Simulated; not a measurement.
# Sn2O2Yb6, r2SCAN: a self-consistent calculation at fixed positions

Program: an electronic-structure code (development build), plane waves with its own PAW datasets. The cell is disordered. It was generated, and needn't be a real material.

## Input

Lengths are in Å, energies in eV and positions fractional. Keys for the starting density, mixing and convergence are left out.

```yaml
crystal:
  lattice:
    - [6.386008, -0.409716, -0.759266]
    - [-1.162057, 6.411331, 1.368036]
    - [-1.171227, -0.975368, 6.008426]
  atoms:
    - { symbol: Sn, position: [0.004356, 0.091725, 0.961359] }
    - { symbol: Sn, position: [0.346, 0.961771, 0.24197] }
    - { symbol: O, position: [0.602678, 0.751104, 0.101088] }
    - { symbol: O, position: [0.596086, 0.855694, 0.527474] }
    - { symbol: Yb, position: [0.119189, 0.467756, 0.690763] }
    - { symbol: Yb, position: [0.400553, 0.956301, 0.784604] }
    - { symbol: Yb, position: [0.692357, 0.570282, 0.799042] }
    - { symbol: Yb, position: [0.642908, 0.386728, 0.288264] }
    - { symbol: Yb, position: [0.134347, 0.511928, 0.191948] }
    - { symbol: Yb, position: [0.948269, 0.030261, 0.420773] }
kpoints:
  mp_grid: { grid: [3, 3, 3], shift: [0.0, 0.0, 0.5] }
magnetization:
  spin_polarized: false
scf:
  occupations: { method: fermi_dirac, width: 0.0231 }
  lower_state_search: standard
hamiltonian:
  pseudopotentials: { kind: paw }
  xc: r2scan
basis:
  ecutwfc: 500
```

## Result

- Free energy: -96049.8648 eV per cell, -9604.9865 eV per atom (its zero depends on the PAW datasets)
- Energy extrapolated to zero smearing: -96049.8571 eV per cell
- Valence electrons: 184
- k-points at the start of the run: 14
- Spin: not polarised

Electrons near each atom are the smooth valence density's integral over a sphere (radii in Å: Sn 1.40, O 0.95, Yb 1.40). The spheres may overlap, only waves up to 11 Å⁻¹ are summed, and the values aren't ionic charges.

| Atom | Electrons |
|---|---|
| Sn 1 | 12.40 |
| Sn 2 | 12.44 |
| O 3 | 5.50 |
| O 4 | 5.58 |
| Yb 5 | 22.19 |
| Yb 6 | 22.01 |
| Yb 7 | 22.03 |
| Yb 8 | 22.08 |
| Yb 9 | 22.17 |
| Yb 10 | 22.04 |

Long-wave Fourier components of the smooth valence density, as its integral over the cell times exp(-iG·r), in electrons:

| h k l | d, Å | Re | Im |
|---|---|---|---|
| 0 1 0 | 6.432 | -11.0 | 0.48 |
| 1 0 0 | 5.974 | 8.07 | -3.09 |
| 0 0 1 | 5.929 | -1.73 | -1.29 |
| 1 -1 0 | 5.040 | -9.94 | 7.60 |
| 1 0 -1 | 4.963 | -11.9 | -0.08 |
| 1 -1 -1 | 4.401 | -0.42 | -5.87 |
| 0 1 1 | 4.372 | -24.6 | 6.21 |
| 0 1 -1 | 4.347 | 7.20 | 7.08 |
| 1 1 0 | 3.922 | -7.09 | -30.4 |
| 1 0 1 | 3.718 | -5.29 | -14.3 |
| 1 1 -1 | 3.583 | -35.4 | 20.5 |
| 1 -1 1 | 3.451 | -7.15 | -8.16 |
| 0 2 0 | 3.216 | 81.4 | 11.4 |
| 1 -2 0 | 3.177 | 14.9 | 5.16 |

This state isn't known to be the ground state.
